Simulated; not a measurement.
# Zn6Ge3La2, a composed functional: a self-consistent calculation at fixed positions

Program: an electronic-structure code (development build), plane waves with its own PAW datasets. The cell is strained, with displaced atoms. It was generated, and needn't be a real material.

## Input

Lengths are in Å, energies in eV and positions fractional. Keys for the starting density, mixing and convergence are left out.

```yaml
crystal:
  lattice:
    - [7.916065, 0.030418, 0.097188]
    - [-3.93169, 6.707568, -0.001847]
    - [0.052316, 0.029057, 4.111099]
  atoms:
    - { symbol: Zn, position: [0.197078, 0.999473, 0.994369] }
    - { symbol: Zn, position: [0.816529, 0.813353, 0.001528] }
    - { symbol: Zn, position: [0.989783, 0.176603, 0.988038] }
    - { symbol: Ge, position: [0.374731, 0.003129, 0.499219] }
    - { symbol: Ge, position: [0.618168, 0.617421, 0.505686] }
    - { symbol: Ge, position: [0.006797, 0.37691, 0.507903] }
    - { symbol: La, position: [0.331321, 0.664168, 0.999494] }
    - { symbol: La, position: [0.690026, 0.351035, 0.012706] }
    - { symbol: Zn, position: [0.712528, 0.0106, 0.507087] }
    - { symbol: Zn, position: [0.284665, 0.287647, 0.481112] }
    - { symbol: Zn, position: [0.990007, 0.704472, 0.485766] }
kpoints:
  mp_grid: { grid: [3, 3, 5], shift: [0.0, 0.0, 0.0] }
magnetization:
  spin_polarized: false
scf:
  occupations: { method: fermi_dirac }
  lower_state_search: "off"
hamiltonian:
  pseudopotentials: { kind: paw }
  xc: { exchange: { rpw86: 0.55, b88: 0.45 }, correlation: pbesol }
basis:
  ecutwfc: 420
```

## Result

- Free energy: -45648.1463 eV per cell, -4149.8315 eV per atom (its zero depends on the PAW datasets)
- Energy extrapolated to zero smearing: -45648.1108 eV per cell
- Valence electrons: 136
- k-points at the start of the run: 23
- Spin: not polarised

Electrons near each atom are the smooth valence density's integral over a sphere (radii in Å: Zn 1.40, Ge 1.40, La 1.40). The spheres may overlap, only waves up to 11 Å⁻¹ are summed, and the values aren't ionic charges.

| Atom | Electrons |
|---|---|
| Zn 1 | 11.41 |
| Zn 2 | 11.44 |
| Zn 3 | 11.45 |
| Ge 4 | 13.13 |
| Ge 5 | 13.12 |
| Ge 6 | 13.21 |
| La 7 | 8.24 |
| La 8 | 8.25 |
| Zn 9 | 11.20 |
| Zn 10 | 11.24 |
| Zn 11 | 11.23 |

Long-wave Fourier components of the smooth valence density, as its integral over the cell times exp(-iG·r), in electrons:

| h k l | d, Å | Re | Im |
|---|---|---|---|
| 1 0 0 | 6.843 | 12.0 | 0.56 |
| 1 -1 0 | 6.798 | 10.4 | -0.31 |
| 0 1 0 | 6.722 | 10.0 | -0.67 |
| 0 0 1 | 4.110 | -21.5 | -0.18 |
| 2 -1 0 | 3.957 | -16.1 | 14.2 |
| 1 1 0 | 3.912 | -15.9 | -15.2 |
| 1 -2 0 | 3.887 | -18.3 | -14.1 |
| 1 0 1 | 3.568 | 10.4 | 1.32 |
| 1 -1 1 | 3.540 | 7.89 | -0.81 |
| 0 1 1 | 3.528 | 11.8 | 2.77 |
| 1 -1 -1 | 3.495 | 12.4 | 0.15 |
| 0 1 -1 | 3.485 | 11.4 | 0.73 |
| 1 0 -1 | 3.479 | 12.2 | 0.29 |
| 2 0 0 | 3.421 | -6.39 | 3.12 |

This state isn't known to be the ground state.
